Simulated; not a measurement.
# F6Ga2, a composed functional: a self-consistent calculation at fixed positions

Program: an electronic-structure code (development build), plane waves with its own PAW datasets. The cell is a known structure type with other elements put in, at an estimated volume, with no exact symmetry. It was generated, and needn't be a real material.

## Input

Lengths are in Å, energies in eV and positions fractional. Keys for the starting density, mixing and convergence are left out.

```yaml
crystal:
  lattice:
    - [1.34957482, -4.22136193, -5.771e-05]
    - [-1.62e-05, 2.32624469, -3.77278982]
    - [5.92987787, 4.2211483, -4.252e-05]
  atoms:
    - { symbol: F, position: [0.810266, 0.718909, 0.747268] }
    - { symbol: F, position: [0.228112, 0.333733, 0.729894] }
    - { symbol: F, position: [0.729074, 0.229985, 0.74739] }
    - { symbol: F, position: [0.155351, 0.232301, 0.25839] }
    - { symbol: F, position: [0.753519, 0.680305, 0.262671] }
    - { symbol: F, position: [0.288778, 0.814387, 0.225545] }
    - { symbol: Ga, position: [0.006797, 0.006489, 0.996524] }
    - { symbol: Ga, position: [0.458543, 0.467396, 0.497067] }
kpoints:
  mp_grid: { grid: [5, 5, 3], shift: [0.0, 0.0, 0.0] }
magnetization:
  spin_polarized: false
scf:
  occupations: { method: tetrahedron }
  lower_state_search: "off"
hamiltonian:
  pseudopotentials: { kind: paw }
  xc:
    exchange: { pbe: { weight: 1.0, kappa: 0.676, mu: 0.1546 } }
    correlation: pbe
basis:
  ecutwfc: 420
```

## Result

- Free energy: -12307.9499 eV per cell, -1538.4937 eV per atom (its zero depends on the PAW datasets)
- Valence electrons: 68
- k-points at the start of the run: 38
- Spin: not polarised

Electrons near each atom are the smooth valence density's integral over a sphere (radii in Å: F 0.96, Ga 1.40). The spheres may overlap, only waves up to 11 Å⁻¹ are summed, and the values aren't ionic charges.

| Atom | Electrons |
|---|---|
| F 1 | 6.61 |
| F 2 | 6.65 |
| F 3 | 6.64 |
| F 4 | 6.64 |
| F 5 | 6.61 |
| F 6 | 6.63 |
| Ga 7 | 11.59 |
| Ga 8 | 11.68 |

Long-wave Fourier components of the smooth valence density, as its integral over the cell times exp(-iG·r), in electrons:

| h k l | d, Å | Re | Im |
|---|---|---|---|
| 0 0 1 | 6.815 | -0.95 | 0.06 |
| 0 1 0 | 3.773 | -2.74 | -2.64 |
| 1 0 0 | 3.772 | 4.63 | -2.15 |
| 1 -1 -1 | 3.772 | -1.03 | -0.03 |
| 0 1 1 | 3.594 | 29.8 | -0.43 |
| 1 -1 0 | 3.593 | 27.6 | 0.06 |
| 1 0 -1 | 3.593 | 28.5 | 0.95 |
| 0 0 2 | 3.407 | -15.9 | -1.34 |
| 0 1 -1 | 3.069 | 9.32 | 5.92 |
| 1 0 1 | 3.069 | 7.52 | 1.92 |
| 1 -1 -2 | 3.069 | 9.37 | -1.73 |
| 0 1 2 | 2.799 | 2.94 | -1.90 |
| 1 -1 1 | 2.799 | -3.05 | -1.84 |
| 1 0 -2 | 2.798 | -0.58 | -4.15 |

This state isn't known to be the ground state.
